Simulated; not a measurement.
# Cr2F12Mg2, PBE: a self-consistent calculation at fixed positions

Program: an electronic-structure code (development build), plane waves with its own PAW datasets. The cell matches entry 1525281 of the Crystallography Open Database, at 0.996 times its volume per atom.

## Input

Lengths are in Å, energies in eV and positions fractional. Keys for the starting density, mixing and convergence are left out.

```yaml
crystal:
  lattice:
    - [0.0, 2.935212, 8.74981375]
    - [5.0839194, 0.0, 0.0]
    - [0.0, -2.93520201, 4.37490687]
  atoms:
    - { symbol: Cr, position: [0.0, 0.0, 0.0] }
    - { symbol: Cr, position: [0.5, 0.5, 0.0] }
    - { symbol: F, position: [0.45, 0.795, 0.86] }
    - { symbol: F, position: [0.95, 0.295, 0.86] }
    - { symbol: F, position: [0.0525, 0.8075, 0.655] }
    - { symbol: F, position: [0.5525, 0.3075, 0.655] }
    - { symbol: F, position: [0.2575, 0.3975, 0.245] }
    - { symbol: F, position: [0.7575, 0.8975, 0.245] }
    - { symbol: F, position: [0.05, 0.705, 0.14] }
    - { symbol: F, position: [0.55, 0.205, 0.14] }
    - { symbol: F, position: [0.4475, 0.6925, 0.345] }
    - { symbol: F, position: [0.9475, 0.1925, 0.345] }
    - { symbol: F, position: [0.2425, 0.1025, 0.755] }
    - { symbol: F, position: [0.7425, 0.6025, 0.755] }
    - { symbol: Mg, position: [0.0, 0.5, 0.5] }
    - { symbol: Mg, position: [0.5, 0.0, 0.5] }
kpoints:
  mp_grid: { grid: [3, 4, 4], shift: [0.5, 0.0, 0.5] }
magnetization:
  spin_polarized: true
scf:
  occupations: { method: fermi_dirac, width: 0.0254 }
hamiltonian:
  pseudopotentials: { kind: paw }
  xc: pbe
basis:
  ecutwfc: 420
```

## Result

- Free energy: -20315.9447 eV per cell, -1269.7465 eV per atom (its zero depends on the PAW datasets)
- Energy extrapolated to zero smearing: -20315.9348 eV per cell
- Valence electrons: 132
- k-points at the start of the run: 24
- Spin: collinear
- Total spin moment of the cell: about 4.0 μB

Electrons near each atom are the smooth valence density's integral over a sphere (radii in Å: Cr 1.40, F 0.96, Mg 1.40). The spheres may overlap, only waves up to 11 Å⁻¹ are summed, and the values aren't ionic charges. The spin moments are the program's own, from other spheres that don't overlap.

| Atom | Electrons | Spin moment, μB |
|---|---|---|
| Cr 1 | 14.86 | 1.62 |
| Cr 2 | 14.86 | 1.62 |
| F 3 | 6.74 | 0.01 |
| F 4 | 6.74 | 0.01 |
| F 5 | 6.74 | 0.01 |
| F 6 | 6.74 | 0.01 |
| F 7 | 6.74 | 0.01 |
| F 8 | 6.74 | 0.01 |
| F 9 | 6.74 | 0.01 |
| F 10 | 6.74 | 0.01 |
| F 11 | 6.74 | 0.01 |
| F 12 | 6.74 | 0.01 |
| F 13 | 6.74 | 0.01 |
| F 14 | 6.74 | 0.01 |
| Mg 15 | 10.05 | 0.00 |
| Mg 16 | 10.05 | 0.00 |

Long-wave Fourier components of the smooth valence density, as its integral over the cell times exp(-iG·r), in electrons:

| h k l | d, Å | Re | Im |
|---|---|---|---|
| 2 0 1 | 4.375 | 10.6 | 0.00 |
| 0 0 1 | 4.174 | 8.24 | 0.00 |
| 1 1 0 | 4.174 | 8.24 | 0.00 |
| 1 -1 0 | 4.174 | 8.24 | 0.00 |
| 2 0 0 | 3.656 | 49.7 | 0.00 |
| 1 1 1 | 3.656 | 49.7 | 0.00 |
| 1 -1 1 | 3.656 | 49.7 | 0.00 |
| 3 1 1 | 2.631 | 18.1 | 0.00 |
| 3 -1 1 | 2.631 | 18.1 | 0.00 |
| 2 0 2 | 2.631 | 18.1 | 0.00 |
| 1 1 -1 | 2.542 | 3.40 | 0.00 |
| 1 -1 -1 | 2.542 | 3.40 | 0.00 |
| 0 2 0 | 2.542 | 3.40 | 0.00 |
| 4 0 1 | 2.255 | 1.83 | 0.00 |

This state isn't known to be the ground state.
